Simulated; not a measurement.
# B2Co2Ca2, PBE: a self-consistent calculation at fixed positions

Program: an electronic-structure code (development build), plane waves with its own PAW datasets. The cell is a known structure type with other elements put in, at an estimated volume. It was generated, and needn't be a real material.

## Input

Lengths are in Å, energies in eV and positions fractional. Keys for the starting density, mixing and convergence are left out.

```yaml
crystal:
  lattice:
    - [3.84984069, 0.0, 0.0]
    - [0.0, 3.84984069, 0.0]
    - [0.0, 0.0, 6.57651114]
  atoms:
    - { symbol: B, position: [0.25, 0.25, 0.7118], spin: 0.0 }
    - { symbol: B, position: [0.75, 0.75, 0.2882], spin: 0.0 }
    - { symbol: Co, position: [0.75, 0.25, 0.5], spin: 3.0 }
    - { symbol: Co, position: [0.25, 0.75, 0.5], spin: 3.0 }
    - { symbol: Ca, position: [0.25, 0.25, 0.1636], spin: 0.0 }
    - { symbol: Ca, position: [0.75, 0.75, 0.8364], spin: 0.0 }
kpoints:
  mp_grid: { grid: [5, 5, 3], shift: [0.0, 0.0, 0.0] }
magnetization:
  spin_polarized: true
scf:
  occupations: { method: fermi_dirac }
hamiltonian:
  pseudopotentials: { kind: paw }
  xc: pbe
basis:
  ecutwfc: 420
```

## Result

- Free energy: -14196.9425 eV per cell, -2366.1571 eV per atom (its zero depends on the PAW datasets)
- Energy extrapolated to zero smearing: -14196.8743 eV per cell
- Valence electrons: 60
- k-points at the start of the run: 12
- Spin: collinear, with every site's spin moment under 0.01 μB

Electrons near each atom are the smooth valence density's integral over a sphere (radii in Å: B 1.15, Co 1.39, Ca 1.40). The spheres may overlap, only waves up to 11 Å⁻¹ are summed, and the values aren't ionic charges.

| Atom | Electrons |
|---|---|
| B 1 | 2.48 |
| B 2 | 2.48 |
| Co 3 | 16.55 |
| Co 4 | 16.55 |
| Ca 5 | 8.58 |
| Ca 6 | 8.58 |

Long-wave Fourier components of the smooth valence density, as its integral over the cell times exp(-iG·r), in electrons:

| h k l | d, Å | Re | Im |
|---|---|---|---|
| 0 0 1 | 6.577 | -24.2 | 0.00 |
| 0 1 1 | 3.322 | -7.33 | 0.00 |
| 0 1 -1 | 3.322 | 7.33 | 0.00 |
| 1 0 1 | 3.322 | -7.33 | 0.00 |
| 1 0 -1 | 3.322 | 7.33 | 0.00 |
| 0 0 2 | 3.288 | 17.6 | 0.00 |
| 1 1 0 | 2.722 | 11.2 | 0.00 |
| 1 -1 0 | 2.722 | -11.2 | 0.00 |
| 1 1 1 | 2.515 | -27.3 | 0.00 |
| 1 1 -1 | 2.515 | -27.3 | 0.00 |
| 1 -1 1 | 2.515 | 27.3 | 0.00 |
| 1 -1 -1 | 2.515 | 27.3 | 0.00 |
| 0 1 2 | 2.500 | -9.10 | 0.00 |
| 0 1 -2 | 2.500 | 9.10 | 0.00 |

This state isn't known to be the ground state.
